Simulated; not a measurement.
# Hf4O8, a composed functional: a self-consistent calculation at fixed positions

Program: an electronic-structure code (development build), plane waves with its own PAW datasets. The cell matches entry 9013470 of the Crystallography Open Database, at 1.024 times its volume per atom.

## Input

Lengths are in Å, energies in eV and positions fractional. Keys for the starting density, mixing and convergence are left out.

```yaml
crystal:
  lattice:
    - [5.156272, 0.0, 0.0]
    - [0.0, 5.213322, 0.0]
    - [-0.851426, 0.0, 5.268538]
  atoms:
    - { symbol: Hf, position: [0.2759, 0.0412, 0.2078] }
    - { symbol: Hf, position: [0.7241, 0.5412, 0.2922] }
    - { symbol: Hf, position: [0.7241, 0.9588, 0.7922] }
    - { symbol: Hf, position: [0.2759, 0.4588, 0.7078] }
    - { symbol: O, position: [0.073, 0.346, 0.332] }
    - { symbol: O, position: [0.927, 0.846, 0.168] }
    - { symbol: O, position: [0.927, 0.654, 0.668] }
    - { symbol: O, position: [0.073, 0.154, 0.832] }
    - { symbol: O, position: [0.446, 0.748, 0.488] }
    - { symbol: O, position: [0.554, 0.248, 0.012] }
    - { symbol: O, position: [0.554, 0.252, 0.512] }
    - { symbol: O, position: [0.446, 0.752, 0.988] }
kpoints:
  mp_grid: { grid: [4, 4, 4], shift: [0.0, 0.0, 0.5] }
magnetization:
  spin_polarized: false
scf:
  occupations: { method: fermi_dirac, width: 0.0732 }
  lower_state_search: "off"
hamiltonian:
  pseudopotentials: { kind: paw }
  xc: { exchange: { slater: 0.29, rpw86: 0.71 }, correlation: pbesol }
basis:
  ecutwfc: 420
```

## Result

- Free energy: -67322.2829 eV per cell, -5610.1902 eV per atom (its zero depends on the PAW datasets)
- Energy extrapolated to zero smearing: -67322.2829 eV per cell
- Valence electrons: 152
- k-points at the start of the run: 24
- Spin: not polarised

Electrons near each atom are the smooth valence density's integral over a sphere (radii in Å: Hf 1.40, O 0.95). The spheres may overlap, only waves up to 11 Å⁻¹ are summed, and the values aren't ionic charges.

| Atom | Electrons |
|---|---|
| Hf 1 | 24.23 |
| Hf 2 | 24.23 |
| Hf 3 | 24.23 |
| Hf 4 | 24.23 |
| O 5 | 5.79 |
| O 6 | 5.79 |
| O 7 | 5.79 |
| O 8 | 5.79 |
| O 9 | 5.78 |
| O 10 | 5.78 |
| O 11 | 5.78 |
| O 12 | 5.78 |

Long-wave Fourier components of the smooth valence density, as its integral over the cell times exp(-iG·r), in electrons:

| h k l | d, Å | Re | Im |
|---|---|---|---|
| 1 0 0 | 5.090 | -15.1 | 0.00 |
| 0 1 1 | 3.706 | 25.7 | 0.00 |
| 0 1 -1 | 3.706 | 25.7 | 0.00 |
| 1 1 0 | 3.642 | -20.1 | 0.00 |
| 1 -1 0 | 3.642 | 20.1 | 0.00 |
| 1 1 -1 | 3.170 | 63.3 | 0.00 |
| 1 -1 -1 | 3.170 | 63.3 | 0.00 |
| 1 1 1 | 2.848 | -56.3 | 0.00 |
| 1 -1 1 | 2.848 | -56.3 | 0.00 |
| 0 0 2 | 2.634 | -46.9 | 0.00 |
| 0 2 0 | 2.607 | 32.2 | 0.00 |
| 2 0 0 | 2.545 | -36.0 | 0.00 |
| 1 0 -2 | 2.509 | 9.96 | 0.00 |
| 0 1 2 | 2.351 | 0.87 | 0.00 |

This state isn't known to be the ground state.
